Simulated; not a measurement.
# RbFeF3, PBE with spin-orbit coupling: a self-consistent calculation at fixed positions

Program: an electronic-structure code (development build), plane waves with its own PAW datasets. The cell is a known structure type with other elements put in, then strained and with its atoms displaced. It was generated, and needn't be a real material.

## Input

Lengths are in Å, energies in eV and positions fractional. Keys for the starting density, mixing and convergence are left out.

```yaml
crystal:
  lattice:
    - [4.053429, -0.011171, 0.038868]
    - [-0.011171, 3.998898, -0.023387]
    - [0.038868, -0.023387, 4.034125]
  atoms:
    - { symbol: Rb, position: [0.50305, 0.495422, 0.50074] }
    - { symbol: Fe, position: [0.990819, 0.992261, 0.999923], spin: 4, spin_axis: [0.00963, -0.0058, 0.99994] }
    - { symbol: F, position: [0.503026, 0.998632, 0.996609] }
    - { symbol: F, position: [0.993503, 0.492038, 0.002701] }
    - { symbol: F, position: [0.000255, 0.004117, 0.499163] }
kpoints:
  mp_grid: { grid: [5, 5, 5], shift: [0.5, 0.0, 0.5] }
magnetization:
  noncollinear: true
  spin_orbit: true
scf:
  occupations: { method: fermi_dirac, width: 0.046 }
hamiltonian:
  pseudopotentials: { kind: paw_fr }
  xc: pbe
basis:
  ecutwfc: 420
```

## Result

- Free energy: -10176.3392 eV per cell, -2035.2678 eV per atom (its zero depends on the PAW datasets)
- Energy extrapolated to zero smearing: -10176.3270 eV per cell
- Valence electrons: 46
- k-points at the start of the run: 125
- Spin: spinor wavefunctions
- Total spin moment of the cell: about (2.3, -2.0, 2.5) μB

Electrons near each atom are the smooth valence density's integral over a sphere (radii in Å: Rb 1.40, Fe 1.40, F 0.96). The spheres may overlap, only waves up to 11 Å⁻¹ are summed, and the values aren't ionic charges. The spin moments are the program's own, under a smooth weight round each atom that overlaps its neighbours', so an atom can show some of a neighbour's spin and they needn't add up to the total.

| Atom | Electrons | Spin moment (x, y, z), μB |
|---|---|---|
| Rb 1 | 7.52 | 0.00, 0.00, 0.00 |
| Fe 2 | 15.76 | 2.02, -1.76, 2.21 |
| F 3 | 6.75 | 0.20, -0.17, 0.21 |
| F 4 | 6.76 | 0.21, -0.18, 0.23 |
| F 5 | 6.75 | 0.20, -0.17, 0.22 |

Long-wave Fourier components of the smooth valence density, as its integral over the cell times exp(-iG·r), in electrons:

| h k l | d, Å | Re | Im |
|---|---|---|---|
| 1 0 0 | 4.053 | 13.4 | 1.22 |
| 0 0 1 | 4.033 | 13.4 | 0.03 |
| 0 1 0 | 3.999 | 13.4 | 0.05 |
| 1 0 1 | 2.887 | 9.65 | 0.65 |
| 0 1 -1 | 2.856 | 9.59 | 0.40 |
| 1 -1 0 | 2.854 | 9.57 | 0.24 |
| 1 1 0 | 2.839 | 9.48 | 0.63 |
| 1 0 -1 | 2.832 | 9.46 | 1.13 |
| 0 1 1 | 2.823 | 9.45 | 0.72 |
| 1 -1 1 | 2.354 | -7.07 | 0.25 |
| 1 1 1 | 2.327 | -7.02 | 0.73 |
| 1 1 -1 | 2.316 | -6.95 | 0.78 |
| 1 -1 -1 | 2.306 | -6.88 | 0.30 |
| 2 0 0 | 2.026 | 22.6 | 1.08 |

This state isn't known to be the ground state.
